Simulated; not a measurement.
# IrF6Ba, a composed functional: a self-consistent calculation at fixed positions

Program: an electronic-structure code (development build), plane waves with its own PAW datasets. The cell is strained, with displaced atoms. It was generated, and needn't be a real material.

## Input

Lengths are in Å, energies in eV and positions fractional. Keys for the starting density, mixing and convergence are left out.

```yaml
crystal:
  lattice:
    - [3.513627, 2.128106, 2.392801]
    - [-3.553812, 2.152408, 2.432648]
    - [0.000953, -4.196221, 2.338591]
  atoms:
    - { symbol: Ir, position: [0.020517, 0.043391, 0.991902] }
    - { symbol: F, position: [0.240734, 0.316482, 0.95205] }
    - { symbol: F, position: [0.922505, 0.255586, 0.316292] }
    - { symbol: F, position: [0.323734, 0.922478, 0.211167] }
    - { symbol: F, position: [0.743952, 0.645539, 0.049217] }
    - { symbol: F, position: [0.09276, 0.763216, 0.659207] }
    - { symbol: F, position: [0.662767, 0.064234, 0.735666] }
    - { symbol: Ba, position: [0.504572, 0.504065, 0.513476] }
kpoints:
  mp_grid: { grid: [2, 2, 2], shift: [0, 0, 0] }
magnetization:
  spin_polarized: false
scf:
  occupations: { method: cold, width: 0.2055 }
hamiltonian:
  pseudopotentials: { kind: paw }
  xc:
    exchange: pbe
    correlation: pbe
    exx: { coeff: 0.261, omega: 0.152 }
basis:
  ecutwfc: 420
```

## Result

The hybrid ran on the mesh above. Its free energy and density were then corrected to a 4×4×4 mesh, by adding the change that a PBE run showed between the two meshes.

- Free energy: -22740.8032 eV per cell, -2842.6004 eV per atom (its zero depends on the PAW datasets)
- Valence electrons: 69
- k-points at the start of the run: 8
- Spin: not polarised

Electrons near each atom are the smooth valence density's integral over a sphere (radii in Å: Ir 1.40, F 0.96, Ba 1.40). The spheres may overlap, only waves up to 11 Å⁻¹ are summed, and the values aren't ionic charges.

| Atom | Electrons |
|---|---|
| Ir 1 | 17.19 |
| F 2 | 7.00 |
| F 3 | 6.82 |
| F 4 | 6.80 |
| F 5 | 6.72 |
| F 6 | 6.76 |
| F 7 | 6.77 |
| Ba 8 | 7.35 |

Long-wave Fourier components of the smooth valence density, as its integral over the cell times exp(-iG·r), in electrons:

| h k l | d, Å | Re | Im |
|---|---|---|---|
| 0 1 0 | 4.732 | 11.8 | -3.51 |
| 0 0 1 | 4.691 | 14.0 | 0.80 |
| 1 0 0 | 4.672 | 11.8 | -2.12 |
| 0 1 -1 | 3.636 | 12.5 | -5.23 |
| 1 0 -1 | 3.615 | 11.8 | -1.74 |
| 1 -1 0 | 3.534 | 10.1 | 0.69 |
| 1 1 0 | 3.149 | 8.80 | -6.51 |
| 0 1 1 | 3.093 | 6.17 | -1.79 |
| 1 0 1 | 3.072 | 7.47 | -3.04 |
| 1 1 -1 | 2.922 | 14.0 | -7.49 |
| 1 -1 -1 | 2.826 | 15.9 | -0.62 |
| 1 -1 1 | 2.819 | 16.8 | 1.24 |
| 1 1 1 | 2.387 | -22.6 | -5.99 |
| 0 2 0 | 2.366 | 0.63 | -3.55 |

This state isn't known to be the ground state.
